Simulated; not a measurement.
# Cs2Ni2Br6, r2SCAN: a self-consistent calculation at fixed positions

Program: an electronic-structure code (development build), plane waves with its own PAW datasets. The cell is a known structure type with other elements put in, then strained and with its atoms displaced. It was generated, and needn't be a real material.

## Input

Lengths are in Å, energies in eV and positions fractional. Keys for the starting density, mixing and convergence are left out.

```yaml
crystal:
  lattice:
    - [3.687259, 6.404629, 0.015572]
    - [-3.694834, 6.409002, 0.021216]
    - [-0.004685, 0.017629, 6.099761]
  atoms:
    - { symbol: Cs, position: [0.343414, 0.324623, 0.736676] }
    - { symbol: Cs, position: [0.66415, 0.696761, 0.258513] }
    - { symbol: Ni, position: [0.976022, 0.001704, 0.001671] }
    - { symbol: Ni, position: [0.001494, 0.004412, 0.503458] }
    - { symbol: Br, position: [0.154726, 0.17357, 0.232248] }
    - { symbol: Br, position: [0.85633, 0.305204, 0.781012] }
    - { symbol: Br, position: [0.686513, 0.178622, 0.242064] }
    - { symbol: Br, position: [0.86307, 0.831996, 0.729789] }
    - { symbol: Br, position: [0.162537, 0.695329, 0.258881] }
    - { symbol: Br, position: [0.27, 0.877184, 0.738811] }
kpoints:
  mp_grid: { grid: [3, 3, 3], shift: [0.0, 0.0, 0.5] }
magnetization:
  spin_polarized: false
scf:
  occupations: { method: fermi_dirac }
  lower_state_search: "off"
hamiltonian:
  pseudopotentials: { kind: paw }
  xc: r2scan
basis:
  ecutwfc: 500
```

## Result

- Free energy: -39829.4398 eV per cell, -3982.9440 eV per atom (its zero depends on the PAW datasets)
- Energy extrapolated to zero smearing: -39829.2529 eV per cell
- Valence electrons: 96
- k-points at the start of the run: 14
- Spin: not polarised

Electrons near each atom are the smooth valence density's integral over a sphere (radii in Å: Cs 1.40, Ni 1.38, Br 1.40). The spheres may overlap, only waves up to 11 Å⁻¹ are summed, and the values aren't ionic charges.

| Atom | Electrons |
|---|---|
| Cs 1 | 6.68 |
| Cs 2 | 6.68 |
| Ni 3 | 17.57 |
| Ni 4 | 17.58 |
| Br 5 | 6.12 |
| Br 6 | 6.17 |
| Br 7 | 6.17 |
| Br 8 | 6.19 |
| Br 9 | 6.15 |
| Br 10 | 6.26 |

Long-wave Fourier components of the smooth valence density, as the integral over the cell of the density times exp(-iG·r), in electrons:

| h k l | d, Å | Re | Im |
|---|---|---|---|
| 1 1 0 | 6.407 | 34.8 | 2.06 |
| 0 1 0 | 6.400 | 36.4 | -1.61 |
| 1 0 0 | 6.393 | 36.7 | 1.28 |
| 0 0 1 | 6.100 | -0.32 | 0.00 |
| 1 1 1 | 4.430 | -1.68 | 1.85 |
| 0 1 1 | 4.425 | 2.45 | -1.15 |
| 1 0 1 | 4.417 | 3.17 | 5.20 |
| 1 0 -1 | 4.410 | -2.18 | 1.20 |
| 0 1 -1 | 4.406 | -2.69 | -3.12 |
| 1 1 -1 | 4.405 | 2.64 | 0.21 |
| 1 2 0 | 3.699 | 29.5 | -0.77 |
| 2 1 0 | 3.695 | 30.1 | 1.94 |
| 1 -1 0 | 3.691 | 30.6 | 0.88 |
| 2 2 0 | 3.203 | 17.3 | 4.23 |

This state isn't known to be the ground state. Spin polarisation was switched off, and a magnetic state may lie much lower.
